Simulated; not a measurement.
# Nb4Pt4Si4, PBE with spin-orbit coupling: a self-consistent calculation at fixed positions

Program: an electronic-structure code (development build), plane waves with its own PAW datasets. The cell matches entry 1522281 of the Crystallography Open Database, at 0.979 times its volume per atom.

## Input

Lengths are in Å, energies in eV and positions fractional. Keys for the starting density, mixing and convergence are left out.

```yaml
crystal:
  lattice:
    - [6.366524, 0.0, 0.0]
    - [0.0, 3.79052, 0.0]
    - [0.0, 0.0, 7.304968]
  atoms:
    - { symbol: Nb, position: [0.0264, 0.25, 0.1687] }
    - { symbol: Nb, position: [0.4736, 0.75, 0.6687] }
    - { symbol: Nb, position: [0.5264, 0.25, 0.3313] }
    - { symbol: Nb, position: [0.9736, 0.75, 0.8313] }
    - { symbol: Pt, position: [0.1506, 0.25, 0.5637] }
    - { symbol: Pt, position: [0.3494, 0.75, 0.0637] }
    - { symbol: Pt, position: [0.6506, 0.25, 0.9363] }
    - { symbol: Pt, position: [0.8494, 0.75, 0.4363] }
    - { symbol: Si, position: [0.7706, 0.25, 0.6308] }
    - { symbol: Si, position: [0.7294, 0.75, 0.1308] }
    - { symbol: Si, position: [0.2706, 0.25, 0.8692] }
    - { symbol: Si, position: [0.2294, 0.75, 0.3692] }
kpoints:
  mp_grid: { grid: [3, 5, 3], shift: [0.0, 0.5, 0.5] }
magnetization:
  noncollinear: true
  spin_orbit: true
scf:
  occupations: { method: fermi_dirac, width: 0.1253 }
hamiltonian:
  pseudopotentials: { kind: paw_fr }
  xc: pbe
basis:
  ecutwfc: 420
```

## Result

- Free energy: -70996.3639 eV per cell, -5916.3637 eV per atom (its zero depends on the PAW datasets)
- Energy extrapolated to zero smearing: -70996.1963 eV per cell
- Valence electrons: 140
- k-points at the start of the run: 12
- Spin: spinor wavefunctions, with every site's spin moment under 0.01 μB

Electrons near each atom are the smooth valence density's integral over a sphere (radii in Å: Nb 1.40, Pt 1.40, Si 1.40). The spheres may overlap, only waves up to 11 Å⁻¹ are summed, and the values aren't ionic charges.

| Atom | Electrons |
|---|---|
| Nb 1 | 11.41 |
| Nb 2 | 11.41 |
| Nb 3 | 11.41 |
| Nb 4 | 11.41 |
| Pt 5 | 17.44 |
| Pt 6 | 17.44 |
| Pt 7 | 17.44 |
| Pt 8 | 17.44 |
| Si 9 | 4.20 |
| Si 10 | 4.20 |
| Si 11 | 4.20 |
| Si 12 | 4.20 |

Long-wave Fourier components of the smooth valence density, as its integral over the cell times exp(-iG·r), in electrons:

| h k l | d, Å | Re | Im |
|---|---|---|---|
| 1 0 1 | 4.800 | -13.2 | 0.00 |
| 1 0 -1 | 4.800 | -13.2 | 0.00 |
| 0 0 2 | 3.652 | 17.7 | 0.00 |
| 0 1 1 | 3.365 | -3.73 | 0.00 |
| 0 1 -1 | 3.365 | 3.73 | 0.00 |
| 2 0 0 | 3.183 | 7.84 | 0.00 |
| 1 0 2 | 3.168 | -25.6 | 0.00 |
| 1 0 -2 | 3.168 | 25.6 | 0.00 |
| 1 1 1 | 2.975 | 27.0 | 0.00 |
| 1 1 -1 | 2.975 | 27.0 | 0.00 |
| 1 -1 1 | 2.975 | -27.0 | 0.00 |
| 1 -1 -1 | 2.975 | -27.0 | 0.00 |
| 2 0 1 | 2.918 | 7.43 | 0.00 |
| 2 0 -1 | 2.918 | -7.43 | 0.00 |

This state isn't known to be the ground state.
